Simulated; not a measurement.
# Cs2Cu4Cl6, PBE: a self-consistent calculation at fixed positions

Program: an electronic-structure code (development build), plane waves with its own PAW datasets. The cell is strained, with displaced atoms. It was generated, and needn't be a real material.

## Input

Lengths are in Å, energies in eV and positions fractional. Keys for the starting density, mixing and convergence are left out.

```yaml
crystal:
  lattice:
    - [4.89764, 6.117497, -0.019632]
    - [4.893344, -6.114064, -0.037459]
    - [0.033627, -0.00839, -5.645382]
  atoms:
    - { symbol: Cs, position: [0.68786, 0.32665, 0.754938] }
    - { symbol: Cs, position: [0.318286, 0.699156, 0.241891] }
    - { symbol: Cu, position: [0.845256, 0.831201, 0.988793] }
    - { symbol: Cu, position: [0.167794, 0.146617, 0.489848] }
    - { symbol: Cu, position: [0.164583, 0.154291, 0.994804] }
    - { symbol: Cu, position: [0.843444, 0.841561, 0.512351] }
    - { symbol: Cl, position: [0.11046, 0.89761, 0.749762] }
    - { symbol: Cl, position: [0.875097, 0.091946, 0.24272] }
    - { symbol: Cl, position: [0.60217, 0.838687, 0.738599] }
    - { symbol: Cl, position: [0.412139, 0.171121, 0.232011] }
    - { symbol: Cl, position: [0.849937, 0.595885, 0.253634] }
    - { symbol: Cl, position: [0.172029, 0.39074, 0.738861] }
kpoints:
  mp_grid: { grid: [3, 3, 3], shift: [0.5, 0.5, 0.0] }
magnetization:
  spin_polarized: false
scf:
  occupations: { method: fermi_dirac }
  lower_state_search: "off"
hamiltonian:
  pseudopotentials: { kind: paw }
  xc: pbe
basis:
  ecutwfc: 420
```

## Result

- Free energy: -44330.5221 eV per cell, -3694.2102 eV per atom (its zero depends on the PAW datasets)
- Energy extrapolated to zero smearing: -44330.5220 eV per cell
- Valence electrons: 136
- k-points at the start of the run: 14
- Spin: not polarised

Electrons near each atom are the smooth valence density's integral over a sphere (radii in Å: Cs 1.40, Cu 1.40, Cl 1.28). The spheres may overlap, only waves up to 11 Å⁻¹ are summed, and the values aren't ionic charges.

| Atom | Electrons |
|---|---|
| Cs 1 | 6.68 |
| Cs 2 | 6.69 |
| Cu 3 | 18.44 |
| Cu 4 | 18.39 |
| Cu 5 | 18.44 |
| Cu 6 | 18.49 |
| Cl 7 | 6.29 |
| Cl 8 | 6.22 |
| Cl 9 | 6.25 |
| Cl 10 | 6.23 |
| Cl 11 | 6.23 |
| Cl 12 | 6.24 |

Long-wave Fourier components of the smooth valence density, as its integral over the cell times exp(-iG·r), in electrons:

| h k l | d, Å | Re | Im |
|---|---|---|---|
| 1 0 0 | 7.646 | 38.1 | -0.70 |
| 0 1 0 | 7.641 | 40.7 | 1.80 |
| 1 -1 0 | 6.116 | 65.5 | -5.87 |
| 0 0 1 | 5.645 | 0.51 | 2.04 |
| 1 1 0 | 4.895 | -26.2 | 0.50 |
| 0 1 1 | 4.564 | -2.54 | -0.14 |
| 1 0 1 | 4.558 | -2.22 | 1.06 |
| 1 0 -1 | 4.526 | 2.21 | -1.42 |
| 0 1 -1 | 4.517 | 0.46 | -1.12 |
| 1 -1 -1 | 4.154 | 2.83 | -4.71 |
| 1 -1 1 | 4.142 | -3.26 | 2.70 |
| 2 0 0 | 3.823 | -33.6 | 2.43 |
| 0 2 0 | 3.820 | -29.8 | -0.41 |
| 2 -1 0 | 3.765 | 38.1 | -4.49 |

This state isn't known to be the ground state.
